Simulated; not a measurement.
# Au2Sn2Ca2As2S4Er2, RPBE: a self-consistent calculation at fixed positions

Program: an electronic-structure code (development build), plane waves with its own PAW datasets. The cell is a stack of two films. It was generated, and needn't be a real material.

## Input

Lengths are in Å, energies in eV and positions fractional. Keys for the starting density, mixing and convergence are left out.

```yaml
crystal:
  lattice:
    - [5.585448, 0.007928, 0.035805]
    - [2.486777, -7.225373, -0.049557]
    - [0.054027, 0.078189, 8.758498]
  atoms:
    - { symbol: Au, position: [0.38413, 0.615897, 0.088959] }
    - { symbol: Au, position: [0.140684, 0.392622, 0.263279] }
    - { symbol: Sn, position: [0.812445, 0.622923, 0.271843] }
    - { symbol: Sn, position: [0.917271, 0.865574, 0.176529] }
    - { symbol: Ca, position: [0.316958, 0.98977, 0.213] }
    - { symbol: Ca, position: [0.690514, 0.265229, 0.158411] }
    - { symbol: As, position: [0.243416, 0.289335, 0.514244] }
    - { symbol: As, position: [0.844203, 0.165305, 0.74049] }
    - { symbol: S, position: [0.851328, 0.259671, 0.476673] }
    - { symbol: S, position: [0.448006, 0.04586, 0.707045] }
    - { symbol: S, position: [0.134598, 0.658495, 0.557098] }
    - { symbol: S, position: [0.798957, 0.471087, 0.833752] }
    - { symbol: Er, position: [0.559066, 0.709552, 0.607353] }
    - { symbol: Er, position: [0.192681, 0.500276, 0.85218] }
kpoints:
  mp_grid: { grid: [4, 3, 2], shift: [0.5, 0.5, 0.5] }
magnetization:
  spin_polarized: false
scf:
  occupations: { method: gaussian, width: 0.1219 }
  lower_state_search: "off"
hamiltonian:
  pseudopotentials: { kind: paw }
  xc: rpbe
basis:
  ecutwfc: 420
```

## Result

- Free energy: -79574.8680 eV per cell, -5683.9191 eV per atom (its zero depends on the PAW datasets)
- Energy extrapolated to zero smearing: -79574.6541 eV per cell
- Valence electrons: 184
- k-points at the start of the run: 12
- Spin: not polarised

Electrons near each atom are the smooth valence density's integral over a sphere (radii in Å: Au 1.40, Sn 1.40, Ca 1.40, As 1.40, S 1.32, Er 1.40). The spheres may overlap, only waves up to 11 Å⁻¹ are summed, and the values aren't ionic charges.

| Atom | Electrons |
|---|---|
| Au 1 | 18.00 |
| Au 2 | 18.49 |
| Sn 3 | 13.25 |
| Sn 4 | 12.71 |
| Ca 5 | 8.55 |
| Ca 6 | 8.54 |
| As 7 | 14.14 |
| As 8 | 13.78 |
| S 9 | 5.35 |
| S 10 | 5.28 |
| S 11 | 5.33 |
| S 12 | 5.53 |
| Er 13 | 20.05 |
| Er 14 | 20.23 |

Long-wave Fourier components of the smooth valence density, as its integral over the cell times exp(-iG·r), in electrons:

| h k l | d, Å | Re | Im |
|---|---|---|---|
| 0 0 1 | 8.757 | -3.22 | -12.3 |
| 0 1 0 | 7.228 | -44.1 | 1.86 |
| 0 1 -1 | 5.624 | -15.1 | 7.46 |
| 0 1 1 | 5.526 | -2.90 | 9.44 |
| 1 0 0 | 5.283 | 6.21 | -16.5 |
| 1 1 0 | 5.131 | -11.8 | 2.48 |
| 1 0 1 | 4.560 | -0.04 | -17.2 |
| 1 0 -1 | 4.489 | 6.86 | 5.56 |
| 1 1 1 | 4.436 | 28.7 | 33.5 |
| 1 1 -1 | 4.418 | 21.6 | 11.3 |
| 0 0 2 | 4.378 | -34.0 | -30.5 |
| 0 1 -2 | 3.775 | -27.9 | 24.0 |
| 1 -1 0 | 3.728 | 3.99 | 45.1 |
| 0 1 2 | 3.716 | 18.9 | -10.7 |

This state isn't known to be the ground state.
